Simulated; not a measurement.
# Bi4Zr2, r2SCAN: a self-consistent calculation at fixed positions

Program: an electronic-structure code (development build), plane waves with its own PAW datasets. The cell is a known structure type with other elements put in, at an estimated volume. It was generated, and needn't be a real material.

## Input

Lengths are in Å, energies in eV and positions fractional. Keys for the starting density, mixing and convergence are left out.

```yaml
crystal:
  lattice:
    - [0.0, 4.916412, 0.0]
    - [7.509416, -2.458206, 0.0]
    - [0.0, 0.0, -5.006319]
  atoms:
    - { symbol: Bi, position: [0.0, 0.0, 0.0] }
    - { symbol: Bi, position: [0.176, 0.352, 0.5] }
    - { symbol: Bi, position: [0.824, 0.648, 0.5] }
    - { symbol: Zr, position: [0.351, 0.702, 0.0] }
    - { symbol: Zr, position: [0.649, 0.298, 0.0] }
    - { symbol: Bi, position: [0.5, 0.0, 0.5] }
kpoints:
  mp_grid: { grid: [4, 3, 4], shift: [0.0, 0.0, 0.0] }
magnetization:
  spin_polarized: false
scf:
  occupations: { method: methfessel_paxton, width: 0.1414 }
  lower_state_search: "off"
hamiltonian:
  pseudopotentials: { kind: paw }
  xc: r2scan
basis:
  ecutwfc: 500
```

## Result

- Free energy: -58032.9903 eV per cell, -9672.1651 eV per atom (its zero depends on the PAW datasets)
- Energy extrapolated to zero smearing: -58032.9905 eV per cell
- Valence electrons: 84
- k-points at the start of the run: 21
- Spin: not polarised

Electrons near each atom are the smooth valence density's integral over a sphere (radii in Å: Bi 1.40, Zr 1.40). The spheres may overlap, only waves up to 11 Å⁻¹ are summed, and the values aren't ionic charges.

| Atom | Electrons |
|---|---|
| Bi 1 | 12.84 |
| Bi 2 | 12.79 |
| Bi 3 | 12.79 |
| Zr 4 | 9.69 |
| Zr 5 | 9.69 |
| Bi 6 | 12.83 |

Long-wave Fourier components of the smooth valence density, as its integral over the cell times exp(-iG·r), in electrons:

| h k l | d, Å | Re | Im |
|---|---|---|---|
| 0 1 0 | 7.509 | 4.49 | 0.00 |
| 0 0 1 | 5.006 | -5.38 | 0.00 |
| 1 0 0 | 4.672 | -0.07 | 0.00 |
| 1 -1 0 | 4.672 | -0.06 | 0.00 |
| 0 1 1 | 4.165 | 7.83 | 0.00 |
| 0 1 -1 | 4.165 | 7.83 | 0.00 |
| 0 2 0 | 3.755 | 1.99 | 0.00 |
| 1 1 0 | 3.508 | -5.28 | 0.00 |
| 1 -2 0 | 3.508 | -5.33 | 0.00 |
| 1 0 1 | 3.416 | 2.05 | 0.00 |
| 1 0 -1 | 3.416 | 2.05 | 0.00 |
| 1 -1 1 | 3.416 | 2.07 | 0.00 |
| 1 -1 -1 | 3.416 | 2.07 | 0.00 |
| 0 2 1 | 3.004 | -4.90 | 0.00 |

This state isn't known to be the ground state.
